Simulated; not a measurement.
# H4O4Pb4Br4, LDA: a self-consistent calculation at fixed positions

Program: an electronic-structure code (development build), plane waves with its own PAW datasets. The cell is strained, with displaced atoms. It was generated, and needn't be a real material.

## Input

Lengths are in Å, energies in eV and positions fractional. Keys for the starting density, mixing and convergence are left out.

```yaml
crystal:
  lattice:
    - [7.337119, -0.034996, -0.108799]
    - [-0.019358, 4.005702, -0.018263]
    - [-0.147523, -0.044769, 9.961063]
  atoms:
    - { symbol: H, position: [0.300963, 0.250495, 0.382678] }
    - { symbol: H, position: [0.204993, 0.743355, 0.882908] }
    - { symbol: H, position: [0.796391, 0.250806, 0.114765] }
    - { symbol: H, position: [0.704187, 0.745492, 0.618293] }
    - { symbol: O, position: [0.377367, 0.252654, 0.458352] }
    - { symbol: O, position: [0.121024, 0.748595, 0.963473] }
    - { symbol: O, position: [0.878253, 0.256787, 0.037303] }
    - { symbol: O, position: [0.622286, 0.75337, 0.534089] }
    - { symbol: Pb, position: [0.190801, 0.248234, 0.08445] }
    - { symbol: Pb, position: [0.310071, 0.752984, 0.58519] }
    - { symbol: Pb, position: [0.692474, 0.256832, 0.412184] }
    - { symbol: Pb, position: [0.811416, 0.738396, 0.917304] }
    - { symbol: Br, position: [0.055771, 0.753795, 0.323879] }
    - { symbol: Br, position: [0.44711, 0.258287, 0.824308] }
    - { symbol: Br, position: [0.553357, 0.757181, 0.17896] }
    - { symbol: Br, position: [0.946579, 0.247887, 0.679804] }
kpoints:
  mp_grid: { grid: [3, 5, 2], shift: [0.0, 0.5, 0.5] }
magnetization:
  spin_polarized: false
scf:
  occupations: { method: fermi_dirac }
  lower_state_search: "off"
hamiltonian:
  pseudopotentials: { kind: paw }
  xc: lda
basis:
  ecutwfc: 420
```

## Result

- Free energy: -59474.7875 eV per cell, -3717.1742 eV per atom (its zero depends on the PAW datasets)
- Energy extrapolated to zero smearing: -59474.7875 eV per cell
- Valence electrons: 112
- k-points at the start of the run: 15
- Spin: not polarised

Electrons near each atom are the smooth valence density's integral over a sphere (radii in Å: H 0.66, O 0.95, Pb 1.40, Br 1.40). The spheres may overlap, only waves up to 11 Å⁻¹ are summed, and the values aren't ionic charges.

| Atom | Electrons |
|---|---|
| H 1 | 1.16 |
| H 2 | 0.89 |
| H 3 | 0.97 |
| H 4 | 0.92 |
| O 5 | 5.84 |
| O 6 | 5.77 |
| O 7 | 5.80 |
| O 8 | 5.76 |
| Pb 9 | 11.89 |
| Pb 10 | 11.86 |
| Pb 11 | 11.87 |
| Pb 12 | 11.90 |
| Br 13 | 6.03 |
| Br 14 | 6.03 |
| Br 15 | 6.04 |
| Br 16 | 6.03 |

Long-wave Fourier components of the smooth valence density, as its integral over the cell times exp(-iG·r), in electrons:

| h k l | d, Å | Re | Im |
|---|---|---|---|
| 0 0 1 | 9.957 | 0.30 | -0.59 |
| 1 0 0 | 7.334 | 0.19 | -0.04 |
| 1 0 -1 | 5.991 | 21.3 | -0.23 |
| 1 0 1 | 5.823 | 21.6 | 0.39 |
| 0 0 2 | 4.979 | 27.6 | 0.76 |
| 1 0 -2 | 4.177 | 18.3 | 0.23 |
| 1 0 2 | 4.064 | -17.4 | -0.23 |
| 0 1 0 | 4.005 | -0.96 | -0.03 |
| 0 1 -1 | 3.728 | 9.62 | 0.16 |
| 0 1 1 | 3.704 | -10.9 | -0.64 |
| 2 0 0 | 3.667 | -15.1 | 0.35 |
| 1 -1 0 | 3.530 | -0.25 | -1.01 |
| 1 1 0 | 3.501 | -0.11 | -1.03 |
| 2 0 -1 | 3.475 | 14.8 | -0.29 |

This state isn't known to be the ground state.
